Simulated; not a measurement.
# Au2ThIn, HSE06: a self-consistent calculation at fixed positions

Program: an electronic-structure code (development build), plane waves with its own PAW datasets. The cell is a known structure type with other elements put in, then strained and with its atoms displaced. It was generated, and needn't be a real material.

## Input

Lengths are in Å, energies in eV and positions fractional. Keys for the starting density, mixing and convergence are left out.

```yaml
crystal:
  lattice:
    - [-0.033498, 3.488712, 3.530024]
    - [3.575584, -0.069288, 3.565814]
    - [3.571157, 3.520075, -0.064861]
  atoms:
    - { symbol: Au, position: [0.180055, 0.324148, 0.263795] }
    - { symbol: Au, position: [0.773607, 0.82057, 0.698486] }
    - { symbol: Th, position: [0.402496, 0.51036, 0.530114] }
    - { symbol: In, position: [0.919926, 0.02337, 0.081998] }
kpoints:
  mp_grid: { grid: [3, 3, 3], shift: [0, 0, 0] }
magnetization:
  spin_polarized: false
scf:
  occupations: { method: fermi_dirac, width: 0.0833 }
hamiltonian:
  pseudopotentials: { kind: paw }
  xc: hse06
basis:
  ecutwfc: 420
```

## Result

The hybrid ran on the mesh above. Its free energy and density were then corrected to a 5×4×4 mesh, by adding the change that a PBE run showed between the two meshes.

- Free energy: -45143.5758 eV per cell, -11285.8939 eV per atom (its zero depends on the PAW datasets)
- Valence electrons: 63
- k-points at the start of the run: 14
- Spin: not polarised

Electrons near each atom are the smooth valence density's integral over a sphere (radii in Å: Au 1.40, Th 1.40, In 1.40). The spheres may overlap, only waves up to 11 Å⁻¹ are summed, and the values aren't ionic charges.

| Atom | Electrons |
|---|---|
| Au 1 | 18.00 |
| Au 2 | 18.10 |
| Th 3 | 8.59 |
| In 4 | 11.54 |

Long-wave Fourier components of the smooth valence density, as its integral over the cell times exp(-iG·r), in electrons:

| h k l | d, Å | Re | Im |
|---|---|---|---|
| 0 1 0 | 4.164 | 2.82 | -0.88 |
| 0 0 1 | 4.157 | -3.81 | -4.22 |
| 1 0 0 | 4.108 | 11.6 | 2.17 |
| 1 1 1 | 4.057 | 1.41 | -3.24 |
| 0 1 1 | 3.590 | -13.0 | 2.04 |
| 1 1 0 | 3.579 | -12.1 | 13.6 |
| 1 0 1 | 3.538 | -12.5 | -4.92 |
| 0 1 -1 | 2.553 | 24.9 | -7.98 |
| 1 0 -1 | 2.545 | 22.5 | 7.64 |
| 1 -1 0 | 2.534 | 22.5 | 16.0 |
| 1 2 1 | 2.524 | 24.0 | -13.0 |
| 1 1 2 | 2.506 | 26.5 | -4.93 |
| 2 1 1 | 2.481 | 25.0 | 3.09 |
| 1 1 -1 | 2.176 | 9.14 | -0.21 |

This state isn't known to be the ground state.
